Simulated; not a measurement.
# PbAgSe2Cl6, PBEsol: a self-consistent calculation at fixed positions

Program: an electronic-structure code (development build), plane waves with its own PAW datasets. The cell is a known structure type with other elements put in, at an estimated volume. It was generated, and needn't be a real material.

## Input

Lengths are in Å, energies in eV and positions fractional. Keys for the starting density, mixing and convergence are left out.

```yaml
crystal:
  lattice:
    - [0.0, 5.19824, 5.19824]
    - [5.19824, 0.0, 5.19824]
    - [5.19824, 5.19824, 0.0]
  atoms:
    - { symbol: Pb, position: [0.0, 0.0, 0.0] }
    - { symbol: Ag, position: [0.5, 0.5, 0.5] }
    - { symbol: Se, position: [0.75, 0.75, 0.75] }
    - { symbol: Se, position: [0.25, 0.25, 0.25] }
    - { symbol: Cl, position: [0.7522, 0.7522, 0.2478] }
    - { symbol: Cl, position: [0.2478, 0.2478, 0.7522] }
    - { symbol: Cl, position: [0.2478, 0.7522, 0.7522] }
    - { symbol: Cl, position: [0.7522, 0.2478, 0.2478] }
    - { symbol: Cl, position: [0.7522, 0.2478, 0.7522] }
    - { symbol: Cl, position: [0.2478, 0.7522, 0.2478] }
kpoints:
  mp_grid: { grid: [3, 3, 3], shift: [0.0, 0.0, 0.0] }
magnetization:
  spin_polarized: false
scf:
  occupations: { method: fermi_dirac }
  lower_state_search: "off"
hamiltonian:
  pseudopotentials: { kind: paw }
  xc: pbesol
basis:
  ecutwfc: 420
```

## Result

- Free energy: -36488.9060 eV per cell, -3648.8906 eV per atom (its zero depends on the PAW datasets)
- Energy extrapolated to zero smearing: -36488.6504 eV per cell
- Valence electrons: 107
- k-points at the start of the run: 4
- Spin: not polarised

Electrons near each atom are the smooth valence density's integral over a sphere (radii in Å: Pb 1.40, Ag 1.40, Se 1.40, Cl 1.28). The spheres may overlap, only waves up to 11 Å⁻¹ are summed, and the values aren't ionic charges.

| Atom | Electrons |
|---|---|
| Pb 1 | 11.99 |
| Ag 2 | 17.88 |
| Se 3 | 14.33 |
| Se 4 | 14.33 |
| Cl 5 | 6.12 |
| Cl 6 | 6.12 |
| Cl 7 | 6.12 |
| Cl 8 | 6.12 |
| Cl 9 | 6.12 |
| Cl 10 | 6.12 |

Long-wave Fourier components of the smooth valence density, as its integral over the cell times exp(-iG·r), in electrons:

| h k l | d, Å | Re | Im |
|---|---|---|---|
| 0 0 1 | 6.002 | -4.88 | 0.00 |
| 0 1 0 | 6.002 | -4.88 | 0.00 |
| 1 0 0 | 6.002 | -4.88 | 0.00 |
| 1 1 1 | 6.002 | -4.88 | 0.00 |
| 0 1 1 | 5.198 | 10.7 | 0.00 |
| 1 0 1 | 5.198 | 10.7 | 0.00 |
| 1 1 0 | 5.198 | 10.7 | 0.00 |
| 1 2 1 | 3.676 | 38.1 | 0.00 |
| 2 1 1 | 3.676 | 38.1 | 0.00 |
| 0 1 -1 | 3.676 | 38.1 | 0.00 |
| 1 0 -1 | 3.676 | 38.1 | 0.00 |
| 1 1 2 | 3.676 | 38.1 | 0.00 |
| 1 -1 0 | 3.676 | 38.1 | 0.00 |
| 0 1 2 | 3.135 | -5.34 | 0.00 |

This state isn't known to be the ground state.
